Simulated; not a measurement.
# C2Li2, PBE: a self-consistent calculation at fixed positions

Program: an electronic-structure code (development build), plane waves with its own PAW datasets. The cell is strained, with displaced atoms. It was generated, and needn't be a real material.

## Input

Lengths are in Å, energies in eV and positions fractional. Keys for the starting density, mixing and convergence are left out.

```yaml
crystal:
  lattice:
    - [-1.801329, 2.441918, 2.689066]
    - [3.616068, 0.005929, 0.003741]
    - [1.809172, 2.405958, -2.651827]
  atoms:
    - { symbol: C, position: [0.125721, 0.002655, 0.114014] }
    - { symbol: C, position: [0.886284, 0.031244, 0.870528] }
    - { symbol: Li, position: [0.744203, 0.240719, 0.282884] }
    - { symbol: Li, position: [0.254548, 0.759818, 0.768059] }
kpoints:
  mp_grid: { grid: [5, 6, 5], shift: [0.0, 0.0, 0.0] }
magnetization:
  spin_polarized: false
scf:
  occupations: { method: cold, width: 0.1126 }
  lower_state_search: "off"
hamiltonian:
  pseudopotentials: { kind: paw }
  xc: pbe
basis:
  ecutwfc: 420
```

## Result

- Free energy: -910.8781 eV per cell, -227.7195 eV per atom (its zero depends on the PAW datasets)
- Energy extrapolated to zero smearing: -910.8781 eV per cell
- Valence electrons: 14
- k-points at the start of the run: 76
- Spin: not polarised

Electrons near each atom are the smooth valence density's integral over a sphere (radii in Å: C 1.06, Li 1.40). The spheres may overlap, only waves up to 11 Å⁻¹ are summed, and the values aren't ionic charges.

| Atom | Electrons |
|---|---|
| C 1 | 4.46 |
| C 2 | 4.47 |
| Li 3 | 2.95 |
| Li 4 | 2.95 |

Long-wave Fourier components of the smooth valence density, as its integral over the cell times exp(-iG·r), in electrons:

| h k l | d, Å | Re | Im |
|---|---|---|---|
| 1 0 0 | 3.619 | 3.96 | -0.16 |
| 0 0 1 | 3.563 | 3.80 | 0.24 |
| 0 1 0 | 2.998 | 5.09 | -0.53 |
| 1 -1 -1 | 2.992 | 4.96 | 0.10 |
| 0 1 1 | 2.903 | -0.03 | 0.39 |
| 1 -1 0 | 2.894 | -0.68 | 0.19 |
| 1 0 -1 | 2.672 | 0.81 | -0.95 |
| 1 0 1 | 2.424 | 3.47 | -0.52 |
| 1 1 0 | 1.977 | 4.86 | -0.26 |
| 2 -1 -1 | 1.971 | 4.54 | 0.48 |
| 0 1 -1 | 1.956 | 4.43 | 0.23 |
| 1 -1 -2 | 1.955 | 4.62 | 0.89 |
| 1 1 1 | 1.895 | 0.47 | -0.05 |
| 2 -1 0 | 1.889 | 0.06 | 0.01 |

This state isn't known to be the ground state.
